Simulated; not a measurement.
# Pt2Ba2H2, LDA: a self-consistent calculation at fixed positions

Program: an electronic-structure code (development build), plane waves with its own PAW datasets. The cell is a known structure type with other elements put in, then strained and with its atoms displaced. It was generated, and needn't be a real material.

## Input

Lengths are in Å, energies in eV and positions fractional. Keys for the starting density, mixing and convergence are left out.

```yaml
crystal:
  lattice:
    - [4.125077, -0.019386, -0.013492]
    - [-0.019386, 4.103114, -0.004794]
    - [-0.022177, -0.007881, 6.752685]
  atoms:
    - { symbol: Pt, position: [0.311643, 0.201393, 0.672846] }
    - { symbol: Pt, position: [0.727073, 0.72368, 0.307428] }
    - { symbol: Ba, position: [0.240248, 0.250657, 0.160285] }
    - { symbol: Ba, position: [0.752085, 0.749318, 0.798463] }
    - { symbol: H, position: [0.77317, 0.172925, 0.984439] }
    - { symbol: H, position: [0.227221, 0.740708, 0.963697] }
kpoints:
  mp_grid: { grid: [5, 5, 3], shift: [0.0, 0.0, 0.0] }
magnetization:
  spin_polarized: false
scf:
  occupations: { method: fermi_dirac }
  lower_state_search: "off"
hamiltonian:
  pseudopotentials: { kind: paw }
  xc: lda
basis:
  ecutwfc: 420
```

## Result

- Free energy: -36078.9715 eV per cell, -6013.1619 eV per atom (its zero depends on the PAW datasets)
- Energy extrapolated to zero smearing: -36078.9008 eV per cell
- Valence electrons: 58
- k-points at the start of the run: 38
- Spin: not polarised

Electrons near each atom are the smooth valence density's integral over a sphere (radii in Å: Pt 1.40, Ba 1.40, H 0.66). The spheres may overlap, only waves up to 11 Å⁻¹ are summed, and the values aren't ionic charges.

| Atom | Electrons |
|---|---|
| Pt 1 | 16.87 |
| Pt 2 | 16.82 |
| Ba 3 | 7.52 |
| Ba 4 | 7.59 |
| H 5 | 0.64 |
| H 6 | 0.63 |

Long-wave Fourier components of the smooth valence density, as its integral over the cell times exp(-iG·r), in electrons:

| h k l | d, Å | Re | Im |
|---|---|---|---|
| 0 0 1 | 6.753 | -4.84 | 0.34 |
| 1 0 0 | 4.125 | -6.51 | 0.90 |
| 0 1 0 | 4.103 | 2.17 | 0.56 |
| 1 0 -1 | 3.530 | -10.6 | 2.62 |
| 0 1 -1 | 3.510 | -14.5 | -5.02 |
| 1 0 1 | 3.510 | 16.9 | -2.64 |
| 0 1 1 | 3.503 | 13.1 | 5.45 |
| 0 0 2 | 3.376 | -19.7 | -2.88 |
| 1 -1 0 | 2.923 | 23.9 | -6.52 |
| 1 1 0 | 2.895 | -25.5 | -2.13 |
| 1 -1 -1 | 2.685 | -11.3 | 5.75 |
| 1 -1 1 | 2.679 | -0.28 | 0.98 |
| 1 1 -1 | 2.667 | 10.3 | 0.95 |
| 1 1 1 | 2.655 | 3.04 | 0.92 |

This state isn't known to be the ground state.
